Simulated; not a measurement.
# Sn2As2SrCr2Na2S4, a composed functional: a self-consistent calculation at fixed positions

Program: an electronic-structure code (development build), plane waves with its own PAW datasets. The cell is a stack of two films. It was generated, and needn't be a real material.

## Input

Lengths are in Å, energies in eV and positions fractional. Keys for the starting density, mixing and convergence are left out.

```yaml
crystal:
  lattice:
    - [3.658082, -0.061286, -0.029405]
    - [-0.86819, -8.031147, -0.053727]
    - [-0.072949, 0.074682, 10.093151]
  atoms:
    - { symbol: Sn, position: [0.238456, 0.730981, 0.415103] }
    - { symbol: Sn, position: [0.632023, 0.497421, 0.2227] }
    - { symbol: As, position: [0.32565, 0.918406, 0.128611] }
    - { symbol: As, position: [0.06668, 0.374881, 0.048778] }
    - { symbol: Sr, position: [0.92542, 0.120948, 0.325152] }
    - { symbol: Cr, position: [0.345354, 0.428427, 0.557574] }
    - { symbol: Cr, position: [0.843101, 0.562912, 0.803011] }
    - { symbol: Na, position: [0.851502, 0.931772, 0.555341] }
    - { symbol: Na, position: [0.352011, 0.069213, 0.791453] }
    - { symbol: S, position: [0.840869, 0.278185, 0.66851] }
    - { symbol: S, position: [0.351879, 0.418689, 0.915646] }
    - { symbol: S, position: [0.357938, 0.710669, 0.68827] }
    - { symbol: S, position: [0.835818, 0.835567, 0.921396] }
kpoints:
  mp_grid: { grid: [5, 3, 2], shift: [0.5, 0.5, 0.5] }
magnetization:
  spin_polarized: false
scf:
  occupations: { method: methfessel_paxton, width: 0.0699 }
  lower_state_search: "off"
hamiltonian:
  pseudopotentials: { kind: paw }
  xc: { exchange: pbe, correlation: lyp }
basis:
  ecutwfc: 420
```

## Result

- Free energy: -38636.6241 eV per cell, -2972.0480 eV per atom (its zero depends on the PAW datasets)
- Energy extrapolated to zero smearing: -38636.6238 eV per cell
- Valence electrons: 138
- k-points at the start of the run: 15
- Spin: not polarised

Electrons near each atom are the smooth valence density's integral over a sphere (radii in Å: Sn 1.40, As 1.40, Sr 1.40, Cr 1.40, Na 1.40, S 1.32). The spheres may overlap, only waves up to 11 Å⁻¹ are summed, and the values aren't ionic charges.

| Atom | Electrons |
|---|---|
| Sn 1 | 12.25 |
| Sn 2 | 12.22 |
| As 3 | 13.72 |
| As 4 | 14.97 |
| Sr 5 | 8.08 |
| Cr 6 | 13.00 |
| Cr 7 | 13.27 |
| Na 8 | 8.46 |
| Na 9 | 8.29 |
| S 10 | 5.34 |
| S 11 | 6.40 |
| S 12 | 5.35 |
| S 13 | 5.13 |

Long-wave Fourier components of the smooth valence density, as its integral over the cell times exp(-iG·r), in electrons:

| h k l | d, Å | Re | Im |
|---|---|---|---|
| 0 0 1 | 10.091 | 1.26 | 1.64 |
| 0 1 0 | 8.044 | -18.4 | 4.76 |
| 0 1 -1 | 6.336 | -4.62 | -1.10 |
| 0 1 1 | 6.246 | -1.65 | -13.8 |
| 0 0 2 | 5.046 | -1.60 | -9.21 |
| 0 1 -2 | 4.303 | 8.23 | -1.07 |
| 0 1 2 | 4.246 | -9.37 | -1.38 |
| 0 2 0 | 4.022 | 23.7 | 20.6 |
| 0 2 -1 | 3.755 | -0.01 | 10.3 |
| 0 2 1 | 3.717 | 19.2 | 11.1 |
| 1 0 0 | 3.643 | 3.72 | -14.0 |
| 1 0 -1 | 3.445 | 10.1 | -1.49 |
| 1 -1 0 | 3.438 | -1.42 | -0.43 |
| 1 0 1 | 3.409 | -1.59 | 2.88 |

This state isn't known to be the ground state.
